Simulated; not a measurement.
# Pd8Ta4, PBE with spin-orbit coupling: a self-consistent calculation at fixed positions

Program: an electronic-structure code (development build), plane waves with its own PAW datasets. The cell is a known structure type with other elements put in, at an estimated volume. It was generated, and needn't be a real material.

## Input

Lengths are in Å, energies in eV and positions fractional. Keys for the starting density, mixing and convergence are left out.

```yaml
crystal:
  lattice:
    - [5.406675, 0.0, 0.0]
    - [0.0, 3.999612, 0.0]
    - [0.0, 0.0, 7.678052]
  atoms:
    - { symbol: Pd, position: [0.16511, 0.25, 0.06662] }
    - { symbol: Pd, position: [0.33489, 0.75, 0.56662] }
    - { symbol: Pd, position: [0.66511, 0.25, 0.43338] }
    - { symbol: Pd, position: [0.83489, 0.75, 0.93338] }
    - { symbol: Pd, position: [0.04293, 0.25, 0.71063] }
    - { symbol: Pd, position: [0.45707, 0.75, 0.21063] }
    - { symbol: Pd, position: [0.54293, 0.25, 0.78937] }
    - { symbol: Pd, position: [0.95707, 0.75, 0.28937] }
    - { symbol: Ta, position: [0.2016, 0.25, 0.39316] }
    - { symbol: Ta, position: [0.2984, 0.75, 0.89316] }
    - { symbol: Ta, position: [0.7016, 0.25, 0.10684] }
    - { symbol: Ta, position: [0.7984, 0.75, 0.60684] }
kpoints:
  mp_grid: { grid: [4, 5, 3], shift: [0.0, 0.5, 0.5] }
magnetization:
  noncollinear: true
  spin_orbit: true
scf:
  occupations: { method: cold, width: 0.0239 }
hamiltonian:
  pseudopotentials: { kind: paw_fr }
  xc: pbe
basis:
  ecutwfc: 420
```

## Result

- Free energy: -95616.8538 eV per cell, -7968.0712 eV per atom (its zero depends on the PAW datasets)
- Energy extrapolated to zero smearing: -95616.8537 eV per cell
- Valence electrons: 196
- k-points at the start of the run: 18
- Spin: spinor wavefunctions, with every site's spin moment under 0.01 μB

Electrons near each atom are the smooth valence density's integral over a sphere (radii in Å: Pd 1.40, Ta 1.40). The spheres may overlap, only waves up to 11 Å⁻¹ are summed, and the values aren't ionic charges.

| Atom | Electrons |
|---|---|
| Pd 1 | 17.93 |
| Pd 2 | 17.93 |
| Pd 3 | 17.93 |
| Pd 4 | 17.93 |
| Pd 5 | 17.84 |
| Pd 6 | 17.84 |
| Pd 7 | 17.84 |
| Pd 8 | 17.84 |
| Ta 9 | 11.66 |
| Ta 10 | 11.66 |
| Ta 11 | 11.66 |
| Ta 12 | 11.66 |

Long-wave Fourier components of the smooth valence density, as the integral over the cell of the density times exp(-iG·r), in electrons:

| h k l | d, Å | Re | Im |
|---|---|---|---|
| 1 0 1 | 4.421 | 4.56 | 0.00 |
| 1 0 -1 | 4.421 | 4.56 | 0.00 |
| 0 0 2 | 3.839 | -3.92 | 0.00 |
| 0 1 1 | 3.547 | 10.0 | 0.00 |
| 0 1 -1 | 3.547 | -10.0 | 0.00 |
| 1 0 2 | 3.130 | -11.3 | 0.00 |
| 1 0 -2 | 3.130 | 11.3 | 0.00 |
| 1 1 1 | 2.966 | -13.9 | 0.00 |
| 1 1 -1 | 2.966 | -13.9 | 0.00 |
| 1 -1 1 | 2.966 | 13.9 | 0.00 |
| 1 -1 -1 | 2.966 | 13.9 | 0.00 |
| 2 0 0 | 2.703 | -2.83 | 0.00 |
| 2 0 1 | 2.550 | -1.91 | 0.00 |
| 2 0 -1 | 2.550 | 1.91 | 0.00 |

This state isn't known to be the ground state.
